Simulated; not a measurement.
# Zr3Os3Sb3, a composed functional: a self-consistent calculation at fixed positions

Program: an electronic-structure code (development build), plane waves with its own PAW datasets. The cell is a known structure type with other elements put in, at an estimated volume. It was generated, and needn't be a real material.

## Input

Lengths are in Å, energies in eV and positions fractional. Keys for the starting density, mixing and convergence are left out.

```yaml
crystal:
  lattice:
    - [7.338019, 0.0, 0.0]
    - [-3.669009, 6.354912, 0.0]
    - [0.0, 0.0, 3.673639]
  atoms:
    - { symbol: Zr, position: [0.6, 0.0, 0.5] }
    - { symbol: Zr, position: [0.4, 0.4, 0.5] }
    - { symbol: Zr, position: [0.0, 0.6, 0.5] }
    - { symbol: Os, position: [0.0, 0.0, 0.5] }
    - { symbol: Sb, position: [0.268, 0.0, 0.0] }
    - { symbol: Sb, position: [0.732, 0.732, 0.0] }
    - { symbol: Sb, position: [0.0, 0.268, 0.0] }
    - { symbol: Os, position: [0.3333, 0.6667, 0.0] }
    - { symbol: Os, position: [0.6667, 0.3333, 0.0] }
kpoints:
  mp_grid: { grid: [3, 3, 5], shift: [0.0, 0.0, 0.0] }
magnetization:
  spin_polarized: false
scf:
  occupations: { method: fermi_dirac, width: 0.149 }
  lower_state_search: "off"
hamiltonian:
  pseudopotentials: { kind: paw }
  xc: { exchange: r2scan, correlation: pbe }
basis:
  ecutwfc: 500
```

## Result

- Free energy: -66270.3561 eV per cell, -7363.3729 eV per atom (its zero depends on the PAW datasets)
- Energy extrapolated to zero smearing: -66270.2051 eV per cell
- Valence electrons: 129
- k-points at the start of the run: 12
- Spin: not polarised

Electrons near each atom are the smooth valence density's integral over a sphere (radii in Å: Zr 1.40, Os 1.40, Sb 1.40). The spheres may overlap, only waves up to 11 Å⁻¹ are summed, and the values aren't ionic charges.

| Atom | Electrons |
|---|---|
| Zr 1 | 10.02 |
| Zr 2 | 10.02 |
| Zr 3 | 10.02 |
| Os 4 | 15.18 |
| Sb 5 | 13.42 |
| Sb 6 | 13.42 |
| Sb 7 | 13.42 |
| Os 8 | 15.02 |
| Os 9 | 15.02 |

Long-wave Fourier components of the smooth valence density, as its integral over the cell times exp(-iG·r), in electrons:

| h k l | d, Å | Re | Im |
|---|---|---|---|
| 0 1 0 | 6.355 | 3.88 | 0.00 |
| 1 0 0 | 6.355 | 3.88 | 0.00 |
| 1 -1 0 | 6.355 | 3.87 | 0.00 |
| 0 0 1 | 3.674 | 20.1 | 0.00 |
| 1 1 0 | 3.669 | 11.1 | -7.29 |
| 1 -2 0 | 3.669 | 11.1 | -7.29 |
| 2 -1 0 | 3.669 | 11.1 | 7.29 |
| 0 1 1 | 3.180 | -8.37 | 0.00 |
| 0 1 -1 | 3.180 | -8.37 | 0.00 |
| 1 0 1 | 3.180 | -8.37 | 0.00 |
| 1 0 -1 | 3.180 | -8.37 | 0.00 |
| 1 -1 1 | 3.180 | -8.38 | 0.00 |
| 1 -1 -1 | 3.180 | -8.38 | 0.00 |
| 0 2 0 | 3.178 | 1.33 | 0.00 |

This state isn't known to be the ground state.
